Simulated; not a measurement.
# O2S2La2Cu2, LDA +U: a self-consistent calculation at fixed positions

Program: an electronic-structure code (development build), plane waves with its own PAW datasets. The cell is strained, with displaced atoms. It was generated, and needn't be a real material.

## Input

Lengths are in Å, energies in eV and positions fractional. Keys for the starting density, mixing and convergence are left out.

```yaml
crystal:
  lattice:
    - [4.139323, 0.012039, -0.011845]
    - [0.012039, 3.967588, 0.052716]
    - [-0.025246, 0.112356, 8.396949]
  atoms:
    - { symbol: O, position: [0.256161, 0.763592, 0.988894] }
    - { symbol: O, position: [0.765039, 0.272656, 0.006079] }
    - { symbol: S, position: [0.302706, 0.214778, 0.653265] }
    - { symbol: S, position: [0.748809, 0.79416, 0.355426] }
    - { symbol: La, position: [0.265766, 0.272118, 0.161942] }
    - { symbol: La, position: [0.7366, 0.717735, 0.844613] }
    - { symbol: Cu, position: [0.257263, 0.756765, 0.507964], spin: 1, spin_axis: [-0.18606, 0.57547, 0.79638] }
    - { symbol: Cu, position: [0.732654, 0.22643, 0.487767], spin: 1, spin_axis: [-0.07502, 0.37952, -0.92214] }
kpoints:
  mp_grid: { grid: [4, 5, 2], shift: [0.5, 0.0, 0.5] }
magnetization:
  noncollinear: true
  spin_orbit: false
scf:
  occupations: { method: gaussian, width: 0.11 }
hamiltonian:
  pseudopotentials: { kind: paw }
  xc: lda
  hubbard:
    projectors: all-electron-ortho-atomic
    sites: [{ species: Cu, l: d, u_eff: 1.18 }]
basis:
  ecutwfc: 420
```

## Result

- Free energy: -28123.9338 eV per cell, -3515.4917 eV per atom (its zero depends on the PAW datasets)
- Energy extrapolated to zero smearing: -28123.9338 eV per cell
- Valence electrons: 84
- k-points at the start of the run: 40
- Spin: spinor wavefunctions, with every site's spin moment under 0.01 μB

Electrons near each atom are the smooth valence density's integral over a sphere (radii in Å: O 0.95, S 1.32, La 1.40, Cu 1.40). The spheres may overlap, only waves up to 11 Å⁻¹ are summed, and the values aren't ionic charges.

| Atom | Electrons |
|---|---|
| O 1 | 5.64 |
| O 2 | 5.66 |
| S 3 | 5.45 |
| S 4 | 5.56 |
| La 5 | 8.19 |
| La 6 | 8.30 |
| Cu 7 | 18.72 |
| Cu 8 | 18.91 |

Eigenvalues of the Hubbard occupation matrices (spin and orbital together):

- Cu 7 3d: 0.97 0.97 0.98 0.98 0.98 0.98 0.99 0.99 0.99 0.99
- Cu 8 3d: 0.96 0.96 0.97 0.97 0.98 0.98 0.99 0.99 0.99 0.99

Long-wave Fourier components of the smooth valence density, as the integral over the cell of the density times exp(-iG·r), in electrons:

| h k l | d, Å | Re | Im |
|---|---|---|---|
| 0 0 1 | 8.395 | -20.9 | -0.31 |
| 0 0 2 | 4.197 | 35.6 | 1.57 |
| 1 0 0 | 4.139 | -4.70 | 0.13 |
| 0 1 0 | 3.966 | 2.67 | 0.10 |
| 1 0 -1 | 3.721 | 3.87 | 0.86 |
| 1 0 1 | 3.704 | 1.88 | -0.76 |
| 0 1 1 | 3.624 | -11.2 | -0.58 |
| 0 1 -1 | 3.550 | 0.58 | 0.36 |
| 1 0 -2 | 2.956 | 13.2 | -0.24 |
| 1 0 2 | 2.938 | -15.8 | 0.88 |
| 0 1 2 | 2.922 | -6.24 | 1.08 |
| 1 1 0 | 2.873 | 24.7 | 1.58 |
| 1 -1 0 | 2.855 | -25.5 | -0.70 |
| 0 1 -2 | 2.845 | 10.9 | 0.50 |

This state isn't known to be the ground state.
